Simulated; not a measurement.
# PdF6Ca, PBE: a self-consistent calculation at fixed positions

Program: an electronic-structure code (development build), plane waves with its own PAW datasets. The cell is a known structure type with other elements put in, at an estimated volume. It was generated, and needn't be a real material.

## Input

Lengths are in Å, energies in eV and positions fractional. Keys for the starting density, mixing and convergence are left out.

```yaml
crystal:
  lattice:
    - [5.168625, 0.0, 0.0]
    - [-2.584313, 4.476167, 0.0]
    - [-2.584313, 1.492056, 4.859563]
  atoms:
    - { symbol: Pd, position: [0.0, 0.0, 0.0] }
    - { symbol: F, position: [0.245, 0.095, 0.79] }
    - { symbol: F, position: [0.905, 0.36, 0.79] }
    - { symbol: F, position: [0.64, 0.755, 0.79] }
    - { symbol: F, position: [0.755, 0.905, 0.21] }
    - { symbol: F, position: [0.095, 0.64, 0.21] }
    - { symbol: F, position: [0.36, 0.245, 0.21] }
    - { symbol: Ca, position: [0.5, 0.5, 0.5] }
kpoints:
  mp_grid: { grid: [4, 4, 4], shift: [0.0, 0.0, 0.5] }
magnetization:
  spin_polarized: false
scf:
  occupations: { method: gaussian, width: 0.0799 }
  lower_state_search: "off"
hamiltonian:
  pseudopotentials: { kind: paw }
  xc: pbe
basis:
  ecutwfc: 420
```

## Result

- Free energy: -13641.2685 eV per cell, -1705.1586 eV per atom (its zero depends on the PAW datasets)
- Energy extrapolated to zero smearing: -13641.2685 eV per cell
- Valence electrons: 70
- k-points at the start of the run: 12
- Spin: not polarised

Electrons near each atom are the smooth valence density's integral over a sphere (radii in Å: Pd 1.40, F 0.96, Ca 1.40). The spheres may overlap, only waves up to 11 Å⁻¹ are summed, and the values aren't ionic charges.

| Atom | Electrons |
|---|---|
| Pd 1 | 18.57 |
| F 2 | 6.74 |
| F 3 | 6.74 |
| F 4 | 6.74 |
| F 5 | 6.74 |
| F 6 | 6.74 |
| F 7 | 6.74 |
| Ca 8 | 8.63 |

Long-wave Fourier components of the smooth valence density, as its integral over the cell times exp(-iG·r), in electrons:

| h k l | d, Å | Re | Im |
|---|---|---|---|
| 0 0 1 | 4.860 | 16.7 | 0.00 |
| 0 1 0 | 4.279 | 9.54 | 0.00 |
| 1 0 0 | 4.279 | 9.54 | 0.00 |
| 1 -1 -1 | 4.279 | 9.54 | 0.00 |
| 0 1 1 | 3.814 | 24.3 | 0.00 |
| 1 0 -1 | 3.814 | 24.3 | 0.00 |
| 1 -1 0 | 3.814 | 24.3 | 0.00 |
| 0 1 -1 | 2.826 | 13.2 | 0.00 |
| 1 0 1 | 2.826 | 13.2 | 0.00 |
| 1 -1 -2 | 2.826 | 13.2 | 0.00 |
| 1 1 0 | 2.584 | 0.81 | 0.00 |
| 1 -2 -1 | 2.584 | 0.81 | 0.00 |
| 2 -1 -1 | 2.584 | 0.81 | 0.00 |
| 0 1 2 | 2.443 | 4.38 | 0.00 |

This state isn't known to be the ground state.
